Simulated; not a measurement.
# Ga11N12, PBE: a self-consistent calculation at fixed positions

Program: an electronic-structure code (development build), plane waves with its own PAW datasets. The cell is a crystal's, with a point defect. It was generated, and needn't be a real material.

## Input

Lengths are in Å, energies in eV and positions fractional. Keys for the starting density, mixing and convergence are left out.

```yaml
crystal:
  lattice:
    - [0.0, 4.55407413, 4.55407413]
    - [4.55407413, 0.0, 4.55407413]
    - [6.8311112, 6.8311112, 0.0]
  atoms:
    - { symbol: Ga, position: [0.0, 0.0, 0.333333333] }
    - { symbol: Ga, position: [0.0, 0.0, 0.666666667] }
    - { symbol: Ga, position: [0.0, 0.5, 0.0] }
    - { symbol: Ga, position: [0.0, 0.5, 0.333333333] }
    - { symbol: Ga, position: [0.0, 0.5, 0.666666667] }
    - { symbol: Ga, position: [0.5, 0.0, 0.0] }
    - { symbol: Ga, position: [0.5, 0.0, 0.333333333] }
    - { symbol: Ga, position: [0.5, 0.0, 0.666666667] }
    - { symbol: Ga, position: [0.5, 0.5, 0.0] }
    - { symbol: Ga, position: [0.5, 0.5, 0.333333333] }
    - { symbol: Ga, position: [0.5, 0.5, 0.666666667] }
    - { symbol: "N", position: [0.125, 0.125, 0.083333333], spin: 0.5 }
    - { symbol: "N", position: [0.125, 0.125, 0.416666667] }
    - { symbol: "N", position: [0.125, 0.125, 0.75], spin: 0.5 }
    - { symbol: "N", position: [0.125, 0.625, 0.083333333], spin: 0.5 }
    - { symbol: "N", position: [0.125, 0.625, 0.416666667] }
    - { symbol: "N", position: [0.125, 0.625, 0.75] }
    - { symbol: "N", position: [0.625, 0.125, 0.083333333], spin: 0.5 }
    - { symbol: "N", position: [0.625, 0.125, 0.416666667] }
    - { symbol: "N", position: [0.625, 0.125, 0.75] }
    - { symbol: "N", position: [0.625, 0.625, 0.083333333] }
    - { symbol: "N", position: [0.625, 0.625, 0.416666667] }
    - { symbol: "N", position: [0.625, 0.625, 0.75] }
kpoints:
  mp_grid: { grid: [4, 4, 3], shift: [0.0, 0.0, 0.5] }
magnetization:
  spin_polarized: true
scf:
  occupations: { method: fermi_dirac }
hamiltonian:
  pseudopotentials: { kind: paw }
  xc: pbe
basis:
  ecutwfc: 420
total_charge: -1
```

## Result

- Free energy: -46216.1921 eV per cell, -2009.3997 eV per atom (its zero depends on the PAW datasets)
- Energy extrapolated to zero smearing: -46216.1632 eV per cell
- Valence electrons: 204
- k-points at the start of the run: 17
- Spin: collinear

Electrons near each atom are the smooth valence density's integral over a sphere (radii in Å: Ga 1.40, N 1.02). The spheres may overlap, only waves up to 11 Å⁻¹ are summed, and the values aren't ionic charges. The spin moments are the program's own, from other spheres that don't overlap.

| Atom | Electrons | Spin moment, μB |
|---|---|---|
| Ga 1 | 12.81 | 0.00 |
| Ga 2 | 12.82 | 0.00 |
| Ga 3 | 12.80 | 0.00 |
| Ga 4 | 12.81 | 0.00 |
| Ga 5 | 12.82 | 0.00 |
| Ga 6 | 12.80 | 0.00 |
| Ga 7 | 12.81 | 0.00 |
| Ga 8 | 12.82 | 0.00 |
| Ga 9 | 12.81 | 0.00 |
| Ga 10 | 12.83 | 0.00 |
| Ga 11 | 12.84 | 0.00 |
| N 12 | 4.76 | 0.41 |
| N 13 | 4.97 | 0.05 |
| N 14 | 4.78 | 0.28 |
| N 15 | 4.76 | 0.40 |
| N 16 | 4.97 | 0.02 |
| N 17 | 4.97 | 0.00 |
| N 18 | 4.76 | 0.40 |
| N 19 | 4.97 | 0.02 |
| N 20 | 4.97 | 0.00 |
| N 21 | 4.98 | 0.00 |
| N 22 | 4.98 | 0.00 |
| N 23 | 4.98 | 0.00 |

Long-wave Fourier components of the smooth valence density, as its integral over the cell times exp(-iG·r), in electrons:

| h k l | d, Å | Re | Im |
|---|---|---|---|
| 0 0 1 | 7.888 | -12.0 | 0.03 |
| 1 1 1 | 5.578 | -11.2 | 0.01 |
| 0 1 1 | 5.259 | -11.1 | 0.02 |
| 1 0 1 | 5.259 | -11.1 | 0.02 |
| 0 1 0 | 5.259 | -11.1 | -0.04 |
| 1 0 0 | 5.259 | -11.1 | -0.04 |
| 1 1 2 | 4.554 | -10.7 | 0.04 |
| 1 1 0 | 4.554 | -10.7 | -0.03 |
| 0 0 2 | 3.944 | -10.2 | -0.02 |
| 0 1 2 | 3.826 | -10.0 | 0.04 |
| 1 0 2 | 3.826 | -10.0 | 0.04 |
| 0 1 -1 | 3.826 | -10.0 | -0.01 |
| 1 0 -1 | 3.826 | -10.0 | -0.01 |
| 1 1 3 | 3.220 | -9.31 | 0.02 |

This state isn't known to be the ground state.
